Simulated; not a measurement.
# PCrSe6, PBE: a self-consistent calculation at fixed positions

Program: an electronic-structure code (development build), plane waves with its own PAW datasets. The cell is a known structure type with other elements put in, then strained and with its atoms displaced. It was generated, and needn't be a real material.

## Input

Lengths are in Å, energies in eV and positions fractional. Keys for the starting density, mixing and convergence are left out.

```yaml
crystal:
  lattice:
    - [0.13327, 6.805265, -0.087996]
    - [6.998019, 0.13327, 0.016491]
    - [3.553064, 3.536397, -5.234979]
  atoms:
    - { symbol: P, position: [0.989462, 0.001039, 0.00813] }
    - { symbol: Cr, position: [0.489671, 0.486763, 0.007925] }
    - { symbol: Se, position: [0.235275, 0.233676, 0.997859] }
    - { symbol: Se, position: [0.245781, 0.74676, 0.999599] }
    - { symbol: Se, position: [0.748082, 0.757448, 0.017501] }
    - { symbol: Se, position: [0.763609, 0.243008, 0.023636] }
    - { symbol: Se, position: [0.211519, 0.208883, 0.59467] }
    - { symbol: Se, position: [0.762174, 0.76523, 0.447534] }
kpoints:
  mp_grid: { grid: [3, 3, 4], shift: [0.0, 0.0, 0.0] }
magnetization:
  spin_polarized: false
scf:
  occupations: { method: fermi_dirac }
  lower_state_search: "off"
hamiltonian:
  pseudopotentials: { kind: paw }
  xc: pbe
basis:
  ecutwfc: 420
```

## Result

- Free energy: -36942.4984 eV per cell, -4617.8123 eV per atom (its zero depends on the PAW datasets)
- Energy extrapolated to zero smearing: -36942.3322 eV per cell
- Valence electrons: 115
- k-points at the start of the run: 19
- Spin: not polarised

Electrons near each atom are the smooth valence density's integral over a sphere (radii in Å: P 1.39, Cr 1.40, Se 1.40). The spheres may overlap, only waves up to 11 Å⁻¹ are summed, and the values aren't ionic charges.

| Atom | Electrons |
|---|---|
| P 1 | 5.25 |
| Cr 2 | 13.04 |
| Se 3 | 14.89 |
| Se 4 | 14.85 |
| Se 5 | 14.82 |
| Se 6 | 14.97 |
| Se 7 | 14.98 |
| Se 8 | 14.85 |

Long-wave Fourier components of the smooth valence density, as its integral over the cell times exp(-iG·r), in electrons:

| h k l | d, Å | Re | Im |
|---|---|---|---|
| 0 1 0 | 5.818 | -1.11 | -0.53 |
| 0 1 1 | 5.788 | 1.46 | -1.03 |
| 1 0 1 | 5.760 | 6.46 | -0.93 |
| 1 0 0 | 5.624 | -1.37 | -0.15 |
| 0 0 1 | 5.198 | 45.6 | -0.81 |
| 1 1 1 | 4.973 | 42.0 | -0.71 |
| 1 -1 0 | 4.784 | 41.6 | 2.39 |
| 1 1 2 | 3.620 | -7.29 | -0.51 |
| 1 1 0 | 3.566 | -9.66 | -3.89 |
| 1 -1 1 | 3.559 | -8.05 | 4.79 |
| 0 2 1 | 3.497 | -11.0 | 1.75 |
| 1 -1 -1 | 3.482 | -8.99 | -0.81 |
| 2 0 1 | 3.400 | -10.6 | 3.48 |
| 1 0 2 | 3.120 | -14.9 | 2.10 |

This state isn't known to be the ground state.
